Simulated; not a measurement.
# B2V, a composed functional: a self-consistent calculation at fixed positions

Program: an electronic-structure code (development build), plane waves with its own PAW datasets. The cell is a known structure type with other elements put in, at an estimated volume. It was generated, and needn't be a real material.

## Input

Lengths are in Å, energies in eV and positions fractional. Keys for the starting density, mixing and convergence are left out.

```yaml
crystal:
  lattice:
    - [1.487341, 2.576146, 0.0]
    - [-1.487341, 2.576146, 0.0]
    - [0.0, 0.0, 3.186746]
  atoms:
    - { symbol: B, position: [0.3333, 0.3334, 0.5] }
    - { symbol: B, position: [0.6666, 0.6667, 0.5] }
    - { symbol: V, position: [0.0, 0.0, 0.0], spin: 2.0 }
kpoints:
  mp_grid: { grid: [7, 7, 6], shift: [0, 0, 0] }
magnetization:
  spin_polarized: true
scf:
  occupations: { method: fermi_dirac }
hamiltonian:
  pseudopotentials: { kind: paw }
  xc:
    exchange: pbe
    correlation: pbe
    exx: { coeff: 0.156, omega: 0.134 }
basis:
  ecutwfc: 420
```

## Result

- Free energy: -3225.6217 eV per cell, -1075.2072 eV per atom (its zero depends on the PAW datasets)
- Energy extrapolated to zero smearing: -3225.6032 eV per cell
- Valence electrons: 19
- k-points at the start of the run: 64
- Spin: collinear, with every site's spin moment under 0.01 μB

Electrons near each atom are the smooth valence density's integral over a sphere (radii in Å: B 1.15, V 1.40). The spheres may overlap, only waves up to 11 Å⁻¹ are summed, and the values aren't ionic charges.

| Atom | Electrons |
|---|---|
| B 1 | 3.52 |
| B 2 | 3.52 |
| V 3 | 12.69 |

Long-wave Fourier components of the smooth valence density, as its integral over the cell times exp(-iG·r), in electrons:

| h k l | d, Å | Re | Im |
|---|---|---|---|
| 0 0 1 | 3.187 | 5.64 | 0.00 |
| 0 1 0 | 2.576 | 6.23 | 0.00 |
| 1 0 0 | 2.576 | 6.23 | 0.00 |
| 1 1 0 | 2.576 | 6.23 | 0.00 |
| 0 1 1 | 2.003 | 6.20 | 0.00 |
| 0 1 -1 | 2.003 | 6.20 | 0.00 |
| 1 0 1 | 2.003 | 6.20 | 0.00 |
| 1 0 -1 | 2.003 | 6.20 | 0.00 |
| 1 1 1 | 2.003 | 6.20 | 0.00 |
| 1 1 -1 | 2.003 | 6.20 | 0.00 |
| 0 0 2 | 1.593 | 4.43 | 0.00 |
| 1 -1 0 | 1.487 | 3.67 | 0.00 |
| 1 2 0 | 1.487 | 3.67 | 0.00 |
| 2 1 0 | 1.487 | 3.67 | 0.00 |

This state isn't known to be the ground state.
